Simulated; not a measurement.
# RbZn4As3, a composed functional: a self-consistent calculation at fixed positions

Program: an electronic-structure code (development build), plane waves with its own PAW datasets. The cell matches entry 4326074 of the Crystallography Open Database, at 0.996 times its volume per atom.

## Input

Lengths are in Å, energies in eV and positions fractional. Keys for the starting density, mixing and convergence are left out.

```yaml
crystal:
  lattice:
    - [4.166448, 0.0, 0.0]
    - [0.0, 4.166448, 0.0]
    - [0.0, 0.0, 10.342707]
  atoms:
    - { symbol: Rb, position: [0.0, 0.0, 0.5] }
    - { symbol: Zn, position: [0.0, 0.5, 0.15912] }
    - { symbol: Zn, position: [0.5, 0.0, 0.15912] }
    - { symbol: Zn, position: [0.0, 0.5, 0.84088] }
    - { symbol: Zn, position: [0.5, 0.0, 0.84088] }
    - { symbol: As, position: [0.5, 0.5, 0.29233] }
    - { symbol: As, position: [0.5, 0.5, 0.70767] }
    - { symbol: As, position: [0.0, 0.0, 0.0] }
kpoints:
  mp_grid: { grid: [4, 4, 2], shift: [0.0, 0.0, 0.5] }
magnetization:
  spin_polarized: false
scf:
  occupations: { method: methfessel_paxton, width: 0.0486 }
  lower_state_search: "off"
hamiltonian:
  pseudopotentials: { kind: paw }
  xc: { exchange: r2scan, correlation: pbesol }
basis:
  ecutwfc: 500
```

## Result

- Free energy: -31220.9577 eV per cell, -3902.6197 eV per atom (its zero depends on the PAW datasets)
- Energy extrapolated to zero smearing: -31220.9577 eV per cell
- Valence electrons: 102
- k-points at the start of the run: 6
- Spin: not polarised

Electrons near each atom are the smooth valence density's integral over a sphere (radii in Å: Rb 1.40, Zn 1.40, As 1.40). The spheres may overlap, only waves up to 11 Å⁻¹ are summed, and the values aren't ionic charges.

| Atom | Electrons |
|---|---|
| Rb 1 | 7.48 |
| Zn 2 | 11.26 |
| Zn 3 | 11.26 |
| Zn 4 | 11.26 |
| Zn 5 | 11.26 |
| As 6 | 14.29 |
| As 7 | 14.29 |
| As 8 | 14.38 |

Long-wave Fourier components of the smooth valence density, as its integral over the cell times exp(-iG·r), in electrons:

| h k l | d, Å | Re | Im |
|---|---|---|---|
| 0 0 1 | 10.343 | 23.5 | 0.00 |
| 0 0 2 | 5.171 | -20.2 | 0.00 |
| 0 1 0 | 4.166 | -6.48 | 0.00 |
| 1 0 0 | 4.166 | -6.48 | 0.00 |
| 0 1 1 | 3.865 | 12.4 | 0.00 |
| 0 1 -1 | 3.865 | 12.4 | 0.00 |
| 1 0 1 | 3.865 | 12.4 | 0.00 |
| 1 0 -1 | 3.865 | 12.4 | 0.00 |
| 0 0 3 | 3.448 | -13.8 | 0.00 |
| 0 1 2 | 3.244 | 33.6 | 0.00 |
| 0 1 -2 | 3.244 | 33.6 | 0.00 |
| 1 0 2 | 3.244 | 33.6 | 0.00 |
| 1 0 -2 | 3.244 | 33.6 | 0.00 |
| 1 1 0 | 2.946 | 0.74 | 0.00 |

This state isn't known to be the ground state.
